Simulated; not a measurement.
# Sr2Mg2F8, a composed functional: a self-consistent calculation at fixed positions

Program: an electronic-structure code (development build), plane waves with its own PAW datasets. The cell is a known structure type with other elements put in, at an estimated volume, with no exact symmetry. It was generated, and needn't be a real material.

## Input

Lengths are in Å, energies in eV and positions fractional. Keys for the starting density, mixing and convergence are left out.

```yaml
crystal:
  lattice:
    - [3.87642889, -0.01649078, 0.01325739]
    - [1.96855814, -7.20659671, 0.01045214]
    - [-0.01898511, 0.00297512, -5.55832891]
  atoms:
    - { symbol: Sr, position: [0.329317, 0.321323, 0.95025] }
    - { symbol: Sr, position: [0.710292, 0.674253, 0.465022] }
    - { symbol: Mg, position: [0.875317, 0.18783, 0.394804] }
    - { symbol: Mg, position: [0.093666, 0.8282, 0.895464] }
    - { symbol: F, position: [0.848036, 0.295643, 0.68464] }
    - { symbol: F, position: [0.182436, 0.677899, 0.18034] }
    - { symbol: F, position: [0.065962, 0.923499, 0.571382] }
    - { symbol: F, position: [0.975713, 0.053308, 0.068402] }
    - { symbol: F, position: [0.844646, 0.401875, 0.21104] }
    - { symbol: F, position: [0.212108, 0.592379, 0.725213] }
    - { symbol: F, position: [0.419891, 0.171002, 0.370941] }
    - { symbol: F, position: [0.638685, 0.826532, 0.89744] }
kpoints:
  mp_grid: { grid: [5, 3, 3], shift: [0.5, 0.5, 0.5] }
magnetization:
  spin_polarized: false
scf:
  occupations: { method: cold, width: 0.0488 }
  lower_state_search: "off"
hamiltonian:
  pseudopotentials: { kind: paw }
  xc: { exchange: { slater: 0.34, b88: 0.66 }, correlation: pbe }
basis:
  ecutwfc: 420
```

## Result

- Free energy: -17266.0661 eV per cell, -1438.8388 eV per atom (its zero depends on the PAW datasets)
- Energy extrapolated to zero smearing: -17266.0661 eV per cell
- Valence electrons: 96
- k-points at the start of the run: 23
- Spin: not polarised

Electrons near each atom are the smooth valence density's integral over a sphere (radii in Å: Sr 1.40, Mg 1.40, F 0.96). The spheres may overlap, only waves up to 11 Å⁻¹ are summed, and the values aren't ionic charges.

| Atom | Electrons |
|---|---|
| Sr 1 | 8.09 |
| Sr 2 | 8.05 |
| Mg 3 | 10.60 |
| Mg 4 | 10.74 |
| F 5 | 6.77 |
| F 6 | 6.74 |
| F 7 | 6.74 |
| F 8 | 6.75 |
| F 9 | 6.77 |
| F 10 | 6.77 |
| F 11 | 6.77 |
| F 12 | 6.78 |

Long-wave Fourier components of the smooth valence density, as its integral over the cell times exp(-iG·r), in electrons:

| h k l | d, Å | Re | Im |
|---|---|---|---|
| 0 1 0 | 7.198 | 3.09 | -0.10 |
| 0 0 1 | 5.558 | 1.42 | 0.10 |
| 0 1 -1 | 4.402 | 12.3 | 7.11 |
| 0 1 1 | 4.397 | -11.2 | 7.92 |
| 1 1 0 | 3.751 | 17.0 | 2.39 |
| 1 0 0 | 3.735 | 20.9 | 0.43 |
| 0 2 0 | 3.599 | -19.4 | 0.57 |
| 1 1 -1 | 3.119 | 5.40 | 7.24 |
| 1 0 -1 | 3.109 | -4.84 | -10.2 |
| 1 1 1 | 3.099 | -6.72 | 10.5 |
| 1 0 1 | 3.091 | 6.52 | -9.11 |
| 1 2 0 | 3.028 | -0.77 | -0.20 |
| 0 2 -1 | 3.022 | 16.8 | 15.0 |
| 0 2 1 | 3.020 | -13.0 | 13.9 |

This state isn't known to be the ground state.
